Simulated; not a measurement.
# LuB2Co3, PBE: a self-consistent calculation at fixed positions

Program: an electronic-structure code (development build), plane waves with its own PAW datasets. The cell is strained, with displaced atoms. It was generated, and needn't be a real material.

## Input

Lengths are in Å, energies in eV and positions fractional. Keys for the starting density, mixing and convergence are left out.

```yaml
crystal:
  lattice:
    - [4.900952, -0.16666, 0.023994]
    - [-2.594808, 4.387986, -0.140054]
    - [0.014685, -0.090498, 2.985077]
  atoms:
    - { symbol: Lu, position: [0.015779, 0.004815, 0.910118] }
    - { symbol: B, position: [0.354624, 0.625508, 0.924921] }
    - { symbol: B, position: [0.682975, 0.338783, 0.00706] }
    - { symbol: Co, position: [0.524558, 0.003285, 0.492358] }
    - { symbol: Co, position: [0.523537, 0.505522, 0.540029] }
    - { symbol: Co, position: [0.001837, 0.489978, 0.480321] }
kpoints:
  mp_grid: { grid: [4, 4, 6], shift: [0.5, 0.0, 0.5] }
magnetization:
  spin_polarized: false
scf:
  occupations: { method: fermi_dirac }
  lower_state_search: "off"
hamiltonian:
  pseudopotentials: { kind: paw }
  xc: pbe
basis:
  ecutwfc: 420
```

## Result

- Free energy: -30424.3692 eV per cell, -5070.7282 eV per atom (its zero depends on the PAW datasets)
- Energy extrapolated to zero smearing: -30424.3121 eV per cell
- Valence electrons: 82
- k-points at the start of the run: 48
- Spin: not polarised

Electrons near each atom are the smooth valence density's integral over a sphere (radii in Å: Lu 1.40, B 1.15, Co 1.39). The spheres may overlap, only waves up to 11 Å⁻¹ are summed, and the values aren't ionic charges.

| Atom | Electrons |
|---|---|
| Lu 1 | 23.20 |
| B 2 | 3.48 |
| B 3 | 3.22 |
| Co 4 | 17.34 |
| Co 5 | 17.85 |
| Co 6 | 17.62 |

Long-wave Fourier components of the smooth valence density, as its integral over the cell times exp(-iG·r), in electrons:

| h k l | d, Å | Re | Im |
|---|---|---|---|
| 1 -1 0 | 4.379 | 4.48 | 0.33 |
| 0 1 0 | 4.292 | 3.30 | -1.63 |
| 1 0 0 | 4.133 | 3.90 | 2.43 |
| 0 0 1 | 2.981 | -20.2 | 10.8 |
| 1 -2 0 | 2.545 | 5.65 | -0.68 |
| 0 1 -1 | 2.520 | 23.1 | -5.93 |
| 1 -1 1 | 2.507 | 24.3 | 11.0 |
| 2 -1 0 | 2.446 | 5.15 | -2.50 |
| 1 0 -1 | 2.445 | 21.5 | -8.30 |
| 1 -1 -1 | 2.423 | 22.7 | -14.5 |
| 1 1 0 | 2.401 | 5.31 | -2.55 |
| 1 0 1 | 2.392 | 22.9 | -0.19 |
| 0 1 1 | 2.383 | 21.6 | 5.61 |
| 2 -2 0 | 2.189 | 42.7 | -7.87 |

This state isn't known to be the ground state.
